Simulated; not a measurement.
# Cl6Rb2Hf2Ag2, r2SCAN: a self-consistent calculation at fixed positions

Program: an electronic-structure code (development build), plane waves with its own PAW datasets. The cell is a known structure type with other elements put in, at an estimated volume. It was generated, and needn't be a real material.

## Input

Lengths are in Å, energies in eV and positions fractional. Keys for the starting density, mixing and convergence are left out.

```yaml
crystal:
  lattice:
    - [8.680125, 0.0, 0.0]
    - [0.0, 4.068112, 0.0]
    - [-3.840206, 0.0, 9.758921]
  atoms:
    - { symbol: Cl, position: [0.09686, 0.75, 0.86516] }
    - { symbol: Cl, position: [0.90314, 0.25, 0.13484] }
    - { symbol: Rb, position: [0.74309, 0.25, 0.71155] }
    - { symbol: Rb, position: [0.25691, 0.75, 0.28845] }
    - { symbol: Cl, position: [0.45401, 0.25, 0.1274] }
    - { symbol: Cl, position: [0.54599, 0.75, 0.8726] }
    - { symbol: Hf, position: [0.69567, 0.75, 0.16492] }
    - { symbol: Hf, position: [0.30433, 0.25, 0.83508] }
    - { symbol: Cl, position: [0.73584, 0.75, 0.4349] }
    - { symbol: Cl, position: [0.26416, 0.25, 0.5651] }
    - { symbol: Ag, position: [0.07244, 0.75, 0.60204] }
    - { symbol: Ag, position: [0.92756, 0.25, 0.39796] }
kpoints:
  mp_grid: { grid: [3, 5, 2], shift: [0.5, 0.0, 0.5] }
magnetization:
  spin_polarized: false
scf:
  occupations: { method: fermi_dirac, width: 0.1477 }
  lower_state_search: "off"
hamiltonian:
  pseudopotentials: { kind: paw }
  xc: r2scan
basis:
  ecutwfc: 500
```

## Result

- Free energy: -59741.6410 eV per cell, -4978.4701 eV per atom (its zero depends on the PAW datasets)
- Energy extrapolated to zero smearing: -59741.3351 eV per cell
- Valence electrons: 150
- k-points at the start of the run: 9
- Spin: not polarised

Electrons near each atom are the smooth valence density's integral over a sphere (radii in Å: Cl 1.28, Rb 1.40, Hf 1.40, Ag 1.40). The spheres may overlap, only waves up to 11 Å⁻¹ are summed, and the values aren't ionic charges.

| Atom | Electrons |
|---|---|
| Cl 1 | 6.23 |
| Cl 2 | 6.23 |
| Rb 3 | 7.44 |
| Rb 4 | 7.44 |
| Cl 5 | 6.23 |
| Cl 6 | 6.23 |
| Hf 7 | 23.70 |
| Hf 8 | 23.70 |
| Cl 9 | 6.24 |
| Cl 10 | 6.24 |
| Ag 11 | 18.02 |
| Ag 12 | 18.02 |

Long-wave Fourier components of the smooth valence density, as its integral over the cell times exp(-iG·r), in electrons:

| h k l | d, Å | Re | Im |
|---|---|---|---|
| 0 0 1 | 9.759 | -2.15 | 0.00 |
| 1 0 0 | 8.077 | 12.5 | 0.00 |
| 1 0 -1 | 7.776 | -75.5 | 0.00 |
| 1 0 1 | 5.336 | 7.47 | 0.00 |
| 1 0 -2 | 5.080 | -9.14 | 0.00 |
| 0 0 2 | 4.880 | -17.2 | 0.00 |
| 2 0 -1 | 4.334 | -14.8 | 0.00 |
| 2 0 0 | 4.039 | -22.2 | 0.00 |
| 2 0 -2 | 3.888 | 52.4 | 0.00 |
| 0 1 1 | 3.755 | 17.0 | 0.00 |
| 0 1 -1 | 3.755 | -17.0 | 0.00 |
| 1 1 0 | 3.633 | -19.7 | 0.00 |
| 1 -1 0 | 3.633 | 19.7 | 0.00 |
| 1 0 2 | 3.630 | 33.3 | 0.00 |

This state isn't known to be the ground state.
